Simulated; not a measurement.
# SrAs4Rh6, r2SCAN: a self-consistent calculation at fixed positions

Program: an electronic-structure code (development build), plane waves with its own PAW datasets. The cell matches entry 1522256 of the Crystallography Open Database, at 0.990 times its volume per atom.

## Input

Lengths are in Å, energies in eV and positions fractional. Keys for the starting density, mixing and convergence are left out.

```yaml
crystal:
  lattice:
    - [7.188665, 0.0, 0.0]
    - [-3.594333, 6.22557, 0.0]
    - [0.0, 0.0, 3.809574]
  atoms:
    - { symbol: Sr, position: [0.0, 0.0, 0.0] }
    - { symbol: As, position: [0.8095, 0.1905, 0.5] }
    - { symbol: As, position: [0.381, 0.1905, 0.5] }
    - { symbol: As, position: [0.8095, 0.619, 0.5] }
    - { symbol: Rh, position: [0.5347, 0.4653, 0.0] }
    - { symbol: Rh, position: [0.9306, 0.4653, 0.0] }
    - { symbol: Rh, position: [0.5347, 0.0694, 0.0] }
    - { symbol: As, position: [0.3333, 0.6667, 0.0] }
    - { symbol: Rh, position: [0.2022, 0.7978, 0.5] }
    - { symbol: Rh, position: [0.5956, 0.7978, 0.5] }
    - { symbol: Rh, position: [0.2022, 0.4044, 0.5] }
kpoints:
  mp_grid: { grid: [3, 3, 5], shift: [0.0, 0.0, 0.5] }
magnetization:
  spin_polarized: false
scf:
  occupations: { method: fermi_dirac, width: 0.1014 }
  lower_state_search: "off"
hamiltonian:
  pseudopotentials: { kind: paw }
  xc: r2scan
basis:
  ecutwfc: 500
```

## Result

- Free energy: -61512.5714 eV per cell, -5592.0519 eV per atom (its zero depends on the PAW datasets)
- Energy extrapolated to zero smearing: -61512.4828 eV per cell
- Valence electrons: 172
- k-points at the start of the run: 12
- Spin: not polarised

Electrons near each atom are the smooth valence density's integral over a sphere (radii in Å: Sr 1.40, As 1.40, Rh 1.40). The spheres may overlap, only waves up to 11 Å⁻¹ are summed, and the values aren't ionic charges.

| Atom | Electrons |
|---|---|
| Sr 1 | 8.22 |
| As 2 | 14.47 |
| As 3 | 14.47 |
| As 4 | 14.47 |
| Rh 5 | 16.46 |
| Rh 6 | 16.46 |
| Rh 7 | 16.46 |
| As 8 | 14.71 |
| Rh 9 | 16.55 |
| Rh 10 | 16.55 |
| Rh 11 | 16.55 |

Long-wave Fourier components of the smooth valence density, as its integral over the cell times exp(-iG·r), in electrons:

| h k l | d, Å | Re | Im |
|---|---|---|---|
| 0 1 0 | 6.226 | -18.0 | 3.17 |
| 1 0 0 | 6.226 | -18.0 | -3.17 |
| 1 -1 0 | 6.226 | -18.0 | 3.17 |
| 0 0 1 | 3.810 | -17.1 | 0.00 |
| 1 1 0 | 3.594 | -6.37 | 0.00 |
| 2 -1 0 | 3.594 | -6.37 | 0.01 |
| 1 -2 0 | 3.594 | -6.37 | 0.01 |
| 1 0 1 | 3.249 | -9.54 | 3.59 |
| 1 0 -1 | 3.249 | -9.54 | 3.59 |
| 0 1 1 | 3.249 | -9.54 | -3.59 |
| 0 1 -1 | 3.249 | -9.54 | -3.59 |
| 1 -1 1 | 3.249 | -9.55 | -3.59 |
| 1 -1 -1 | 3.249 | -9.55 | -3.59 |
| 0 2 0 | 3.113 | -1.74 | -9.31 |

This state isn't known to be the ground state.
